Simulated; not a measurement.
# WBa2ZnO6, PBE: a self-consistent calculation at fixed positions

Program: an electronic-structure code (development build), plane waves with its own PAW datasets. The cell is a slab in vacuum. It was generated, and needn't be a real material.

## Input

Lengths are in Å, energies in eV and positions fractional. Keys for the starting density, mixing and convergence are left out.

```yaml
crystal:
  lattice:
    - [5.730477, 0.0, 0.0]
    - [2.894644, -4.952205, 0.0]
    - [0.0, 0.0, 16.225164]
  atoms:
    - { symbol: W, position: [0.299972, 0.287608, 0.259865] }
    - { symbol: Ba, position: [0.293131, 0.295498, 0.041491] }
    - { symbol: Ba, position: [0.959958, 0.953123, 0.188425] }
    - { symbol: Zn, position: [0.626224, 0.639434, 0.113606] }
    - { symbol: O, position: [0.258204, 0.807527, 0.029272] }
    - { symbol: O, position: [0.809577, 0.260443, 0.033566] }
    - { symbol: O, position: [0.996236, 0.429846, 0.196725] }
    - { symbol: O, position: [0.447742, 0.985582, 0.192143] }
    - { symbol: O, position: [0.460987, 0.431661, 0.193582] }
    - { symbol: O, position: [0.803765, 0.810998, 0.031746] }
kpoints:
  mp_grid: { grid: [4, 4, 1], shift: [0.5, 0.0, 0.0] }
magnetization:
  spin_polarized: false
scf:
  occupations: { method: fermi_dirac }
  lower_state_search: "off"
hamiltonian:
  pseudopotentials: { kind: paw }
  xc: pbe
basis:
  ecutwfc: 420
```

## Result

- Free energy: -29002.9291 eV per cell, -2900.2929 eV per atom (its zero depends on the PAW datasets)
- Energy extrapolated to zero smearing: -29002.7502 eV per cell
- Valence electrons: 82
- k-points at the start of the run: 8
- Spin: not polarised

Electrons near each atom are the smooth valence density's integral over a sphere (radii in Å: W 1.40, Ba 1.40, Zn 1.40, O 0.95). The spheres may overlap, only waves up to 11 Å⁻¹ are summed, and the values aren't ionic charges.

| Atom | Electrons |
|---|---|
| W 1 | 13.11 |
| Ba 2 | 7.34 |
| Ba 3 | 7.37 |
| Zn 4 | 11.12 |
| O 5 | 5.33 |
| O 6 | 5.34 |
| O 7 | 5.70 |
| O 8 | 5.70 |
| O 9 | 5.67 |
| O 10 | 5.36 |

Long-wave Fourier components of the smooth valence density, as its integral over the cell times exp(-iG·r), in electrons:

| h k l | d, Å | Re | Im |
|---|---|---|---|
| 0 0 1 | 16.225 | 44.7 | -52.7 |
| 0 0 2 | 8.113 | -6.30 | -37.6 |
| 0 0 3 | 5.408 | -5.55 | -1.47 |
| 1 1 0 | 4.973 | -9.68 | -0.21 |
| 0 1 0 | 4.952 | -5.55 | -5.95 |
| 1 0 0 | 4.947 | -7.46 | -5.36 |
| 1 1 1 | 4.755 | 1.99 | 5.21 |
| 1 1 -1 | 4.755 | -0.55 | -15.0 |
| 0 1 1 | 4.737 | -9.87 | 10.1 |
| 0 1 -1 | 4.737 | 5.94 | -0.36 |
| 1 0 1 | 4.732 | -9.74 | 11.3 |
| 1 0 -1 | 4.732 | 4.08 | -2.04 |
| 1 1 2 | 4.240 | 2.26 | -5.50 |
| 1 1 -2 | 4.240 | 17.6 | -5.97 |

This state isn't known to be the ground state.
